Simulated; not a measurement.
# Mg2Na2Sb2, a composed functional: a self-consistent calculation at fixed positions

Program: an electronic-structure code (development build), plane waves with its own PAW datasets. The cell is a known structure type with other elements put in, then strained and with its atoms displaced. It was generated, and needn't be a real material.

## Input

Lengths are in Å, energies in eV and positions fractional. Keys for the starting density, mixing and convergence are left out.

```yaml
crystal:
  lattice:
    - [4.636564, -0.14674, 0.022474]
    - [-0.14674, 4.377484, -0.024451]
    - [0.036277, -0.039469, 7.632418]
  atoms:
    - { symbol: Mg, position: [0.047472, 0.062835, 0.034826] }
    - { symbol: Mg, position: [0.551252, 0.488758, 0.005534] }
    - { symbol: Na, position: [0.460933, 0.94664, 0.640594] }
    - { symbol: Na, position: [0.989455, 0.548375, 0.421609] }
    - { symbol: Sb, position: [0.480116, 0.9728, 0.221136] }
    - { symbol: Sb, position: [0.961703, 0.572143, 0.768954] }
kpoints:
  mp_grid: { grid: [4, 4, 3], shift: [0.0, 0.0, 0.5] }
magnetization:
  spin_polarized: false
scf:
  occupations: { method: fermi_dirac, width: 0.0308 }
  lower_state_search: "off"
hamiltonian:
  pseudopotentials: { kind: paw }
  xc:
    exchange: { pbe: { weight: 1.0, kappa: 0.617, mu: 0.1722 } }
    correlation: pbe
basis:
  ecutwfc: 420
```

## Result

- Free energy: -19672.5604 eV per cell, -3278.7601 eV per atom (its zero depends on the PAW datasets)
- Energy extrapolated to zero smearing: -19672.5604 eV per cell
- Valence electrons: 68
- k-points at the start of the run: 26
- Spin: not polarised

Electrons near each atom are the smooth valence density's integral over a sphere (radii in Å: Mg 1.40, Na 1.40, Sb 1.40). The spheres may overlap, only waves up to 11 Å⁻¹ are summed, and the values aren't ionic charges.

| Atom | Electrons |
|---|---|
| Mg 1 | 9.03 |
| Mg 2 | 9.07 |
| Na 3 | 8.28 |
| Na 4 | 8.32 |
| Sb 5 | 13.32 |
| Sb 6 | 13.29 |

Long-wave Fourier components of the smooth valence density, as the integral over the cell of the density times exp(-iG·r), in electrons:

| h k l | d, Å | Re | Im |
|---|---|---|---|
| 0 0 1 | 7.632 | 9.69 | 0.37 |
| 1 0 0 | 4.629 | 0.01 | 0.18 |
| 0 1 0 | 4.370 | 0.32 | 8.03 |
| 1 0 1 | 3.974 | -5.52 | 12.0 |
| 1 0 -1 | 3.942 | 0.01 | -9.89 |
| 0 0 2 | 3.816 | -2.96 | -6.20 |
| 0 1 -1 | 3.810 | 6.12 | 6.67 |
| 0 1 1 | 3.776 | -2.57 | -18.5 |
| 1 -1 0 | 3.286 | -16.1 | -9.71 |
| 1 1 0 | 3.079 | -17.3 | -9.21 |
| 1 -1 1 | 3.034 | 25.3 | -2.92 |
| 1 -1 -1 | 3.003 | 16.2 | 1.08 |
| 1 0 2 | 2.958 | 0.58 | 14.5 |
| 1 0 -2 | 2.931 | 7.79 | -14.6 |

This state isn't known to be the ground state.
